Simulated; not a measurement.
# LaBi2Si2, a composed functional: a self-consistent calculation at fixed positions

Program: an electronic-structure code (development build), plane waves with its own PAW datasets. The cell is a known structure type with other elements put in, at an estimated volume, with no exact symmetry. It was generated, and needn't be a real material.

## Input

Lengths are in Å, energies in eV and positions fractional. Keys for the starting density, mixing and convergence are left out.

```yaml
crystal:
  lattice:
    - [-0.13324829, 4.80428494, 0.01416212]
    - [4.86512497, -0.13324829, 0.02308787]
    - [2.33931703, 2.31918855, -5.81328262]
  atoms:
    - { symbol: La, position: [0.993449, 0.01339, 0.995271] }
    - { symbol: Bi, position: [0.782838, 0.190566, 0.531072] }
    - { symbol: Bi, position: [0.240336, 0.745845, 0.502328] }
    - { symbol: Si, position: [0.406788, 0.38555, 0.184942] }
    - { symbol: Si, position: [0.636316, 0.627552, 0.734393] }
kpoints:
  mp_grid: { grid: [4, 4, 3], shift: [0.0, 0.0, 0.5] }
magnetization:
  spin_polarized: false
scf:
  occupations: { method: methfessel_paxton, width: 0.0224 }
  lower_state_search: "off"
hamiltonian:
  pseudopotentials: { kind: paw }
  xc: { exchange: r2scan, correlation: pbe }
basis:
  ecutwfc: 500
```

## Result

- Free energy: -32359.2701 eV per cell, -6471.8540 eV per atom (its zero depends on the PAW datasets)
- Energy extrapolated to zero smearing: -32359.2702 eV per cell
- Valence electrons: 49
- k-points at the start of the run: 26
- Spin: not polarised

Electrons near each atom are the smooth valence density's integral over a sphere (radii in Å: La 1.40, Bi 1.40, Si 1.40). The spheres may overlap, only waves up to 11 Å⁻¹ are summed, and the values aren't ionic charges.

| Atom | Electrons |
|---|---|
| La 1 | 8.09 |
| Bi 2 | 12.96 |
| Bi 3 | 12.89 |
| Si 4 | 3.05 |
| Si 5 | 3.34 |

Long-wave Fourier components of the smooth valence density, as its integral over the cell times exp(-iG·r), in electrons:

| h k l | d, Å | Re | Im |
|---|---|---|---|
| 0 0 1 | 5.832 | -15.6 | 3.04 |
| 0 1 0 | 4.501 | 6.88 | 0.26 |
| 0 1 1 | 4.471 | 1.10 | -1.27 |
| 1 0 0 | 4.447 | 5.97 | 0.54 |
| 1 0 1 | 4.428 | -1.81 | 0.92 |
| 1 -1 0 | 3.513 | -8.83 | 5.09 |
| 1 1 1 | 3.324 | -10.2 | -0.23 |
| 0 1 -1 | 3.050 | 1.21 | -2.13 |
| 1 0 -1 | 3.030 | 4.41 | -0.51 |
| 0 1 2 | 3.022 | 4.72 | 0.40 |
| 1 -1 1 | 3.012 | 17.7 | -4.67 |
| 1 0 2 | 3.012 | 9.58 | -0.58 |
| 1 -1 -1 | 3.006 | 19.6 | -2.38 |
| 0 0 2 | 2.916 | 16.8 | -3.88 |

This state isn't known to be the ground state.
